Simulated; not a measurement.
# Si6Ag4Li6, r2SCAN: a self-consistent calculation at fixed positions

Program: an electronic-structure code (development build), plane waves with its own PAW datasets. The cell is a known structure type with other elements put in, at an estimated volume, with no exact symmetry. It was generated, and needn't be a real material.

## Input

Lengths are in Å, energies in eV and positions fractional. Keys for the starting density, mixing and convergence are left out.

```yaml
crystal:
  lattice:
    - [6.24987186, -0.00460094, 0.00182399]
    - [-0.00460094, 6.17514798, 0.03098354]
    - [0.00185636, 0.03154095, 6.25998018]
  atoms:
    - { symbol: Si, position: [0.263909, 0.214212, 0.251696] }
    - { symbol: Si, position: [0.261223, 0.257805, 0.759522] }
    - { symbol: Si, position: [0.756652, 0.819356, 0.714381] }
    - { symbol: Si, position: [0.733051, 0.723654, 0.223149] }
    - { symbol: Ag, position: [0.015378, 0.96853, 0.00385] }
    - { symbol: Ag, position: [0.444736, 0.027884, 0.535675] }
    - { symbol: Ag, position: [0.502086, 0.475651, 0.007119] }
    - { symbol: Ag, position: [0.9892, 0.527975, 0.443305] }
    - { symbol: Li, position: [0.998663, 0.007906, 0.501006] }
    - { symbol: Li, position: [0.485182, 0.992668, 0.020365] }
    - { symbol: Li, position: [0.475045, 0.500623, 0.548475] }
    - { symbol: Li, position: [0.008012, 0.458032, 0.988591] }
    - { symbol: Si, position: [0.220522, 0.738729, 0.258135] }
    - { symbol: Si, position: [0.75096, 0.240172, 0.774205] }
    - { symbol: Li, position: [0.746285, 0.244309, 0.238394] }
    - { symbol: Li, position: [0.315944, 0.734229, 0.766764] }
kpoints:
  mp_grid: { grid: [3, 3, 3], shift: [0.0, 0.0, 0.5] }
magnetization:
  spin_polarized: false
scf:
  occupations: { method: gaussian, width: 0.066 }
  lower_state_search: "off"
hamiltonian:
  pseudopotentials: { kind: paw }
  xc: r2scan
basis:
  ecutwfc: 500
```

## Result

- Free energy: -35478.6914 eV per cell, -2217.4182 eV per atom (its zero depends on the PAW datasets)
- Energy extrapolated to zero smearing: -35478.6878 eV per cell
- Valence electrons: 118
- k-points at the start of the run: 14
- Spin: not polarised

Electrons near each atom are the smooth valence density's integral over a sphere (radii in Å: Si 1.40, Ag 1.40, Li 1.40). The spheres may overlap, only waves up to 11 Å⁻¹ are summed, and the values aren't ionic charges.

| Atom | Electrons |
|---|---|
| Si 1 | 3.31 |
| Si 2 | 3.39 |
| Si 3 | 3.21 |
| Si 4 | 3.23 |
| Ag 5 | 18.28 |
| Ag 6 | 18.42 |
| Ag 7 | 18.31 |
| Ag 8 | 18.32 |
| Li 9 | 2.99 |
| Li 10 | 3.00 |
| Li 11 | 2.88 |
| Li 12 | 2.90 |
| Si 13 | 3.40 |
| Si 14 | 3.19 |
| Li 15 | 2.77 |
| Li 16 | 2.91 |

Long-wave Fourier components of the smooth valence density, as its integral over the cell times exp(-iG·r), in electrons:

| h k l | d, Å | Re | Im |
|---|---|---|---|
| 0 0 1 | 6.260 | 2.33 | -2.76 |
| 1 0 0 | 6.250 | -0.24 | -6.58 |
| 0 1 0 | 6.175 | 1.05 | -0.17 |
| 1 0 1 | 4.424 | 0.83 | -6.40 |
| 1 0 -1 | 4.421 | -2.22 | 12.5 |
| 0 1 1 | 4.418 | 0.73 | 8.40 |
| 1 -1 0 | 4.396 | 1.74 | -16.4 |
| 1 1 0 | 4.389 | 0.34 | 2.68 |
| 0 1 -1 | 4.374 | -2.70 | -8.72 |
| 1 -1 -1 | 3.609 | 46.4 | 1.63 |
| 1 1 1 | 3.607 | 48.0 | 4.77 |
| 1 -1 1 | 3.586 | 41.3 | 5.87 |
| 1 1 -1 | 3.581 | 46.7 | 1.41 |
| 0 0 2 | 3.130 | 43.9 | -0.47 |

This state isn't known to be the ground state.
